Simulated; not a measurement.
# Tl5Yb3, r2SCAN: a self-consistent calculation at fixed positions

Program: an electronic-structure code (development build), plane waves with its own PAW datasets. The system is an isolated atom, molecule or cluster in a periodic box.

## Input

Lengths are in Å, energies in eV and positions fractional. Keys for the starting density, mixing and convergence are left out.

```yaml
crystal:
  lattice:
    - [14.82273, 0.0, 0.0]
    - [0.0, 14.733091, 0.0]
    - [0.0, 0.0, 13.941066]
  atoms:
    - { symbol: Tl, position: [0.464063024, 0.476648213, 0.502708307] }
    - { symbol: Yb, position: [0.594741839, 0.62164768, 0.576120173] }
    - { symbol: Yb, position: [0.539728846, 0.337388214, 0.643262366] }
    - { symbol: Tl, position: [0.39209761, 0.662611786, 0.577928586] }
    - { symbol: Yb, position: [0.384950648, 0.616713614, 0.357750143] }
    - { symbol: Tl, position: [0.335347899, 0.383366933, 0.643443965] }
    - { symbol: Tl, position: [0.589245675, 0.569526433, 0.356556035] }
    - { symbol: Tl, position: [0.664652101, 0.435300936, 0.500991054] }
kpoints:
  mp_grid: { grid: [1, 1, 1], shift: [0.0, 0.0, 0.0] }
magnetization:
  spin_polarized: false
scf:
  occupations: { method: fermi_dirac }
  lower_state_search: standard
hamiltonian:
  pseudopotentials: { kind: paw }
  xc: r2scan
basis:
  ecutwfc: 500
```

## Result

- Free energy: -98703.1339 eV per cell, -12337.8917 eV per atom (its zero depends on the PAW datasets)
- Energy extrapolated to zero smearing: -98702.9368 eV per cell
- Valence electrons: 137
- k-points at the start of the run: 1
- Spin: not polarised

Electrons near each atom are the smooth valence density's integral over a sphere (radii in Å: Tl 1.40, Yb 1.40). The spheres may overlap, only waves up to 11 Å⁻¹ are summed, and the values aren't ionic charges.

| Atom | Electrons |
|---|---|
| Tl 1 | 11.46 |
| Yb 2 | 22.03 |
| Yb 3 | 22.02 |
| Tl 4 | 11.28 |
| Yb 5 | 22.00 |
| Tl 6 | 11.22 |
| Tl 7 | 11.31 |
| Tl 8 | 11.32 |

Long-wave Fourier components of the smooth valence density, as its integral over the cell times exp(-iG·r), in electrons:

| h k l | d, Å | Re | Im |
|---|---|---|---|
| 1 0 0 | 14.823 | -105 | -0.62 |
| 0 1 0 | 14.733 | -98.2 | 12.7 |
| 0 0 1 | 13.941 | -102 | 17.0 |
| 1 1 0 | 10.449 | 81.4 | -12.0 |
| 1 -1 0 | 10.449 | 68.2 | 7.79 |
| 1 0 1 | 10.155 | 73.5 | -18.0 |
| 1 0 -1 | 10.155 | 83.2 | 10.2 |
| 0 1 1 | 10.126 | 99.8 | -17.7 |
| 0 1 -1 | 10.126 | 48.9 | -6.76 |
| 1 1 1 | 8.361 | -79.0 | 11.2 |
| 1 1 -1 | 8.361 | -44.0 | 19.0 |
| 1 -1 1 | 8.361 | -29.0 | 7.53 |
| 1 -1 -1 | 8.361 | -74.5 | -17.1 |
| 2 0 0 | 7.411 | 37.3 | -3.00 |

This state isn't known to be the ground state.
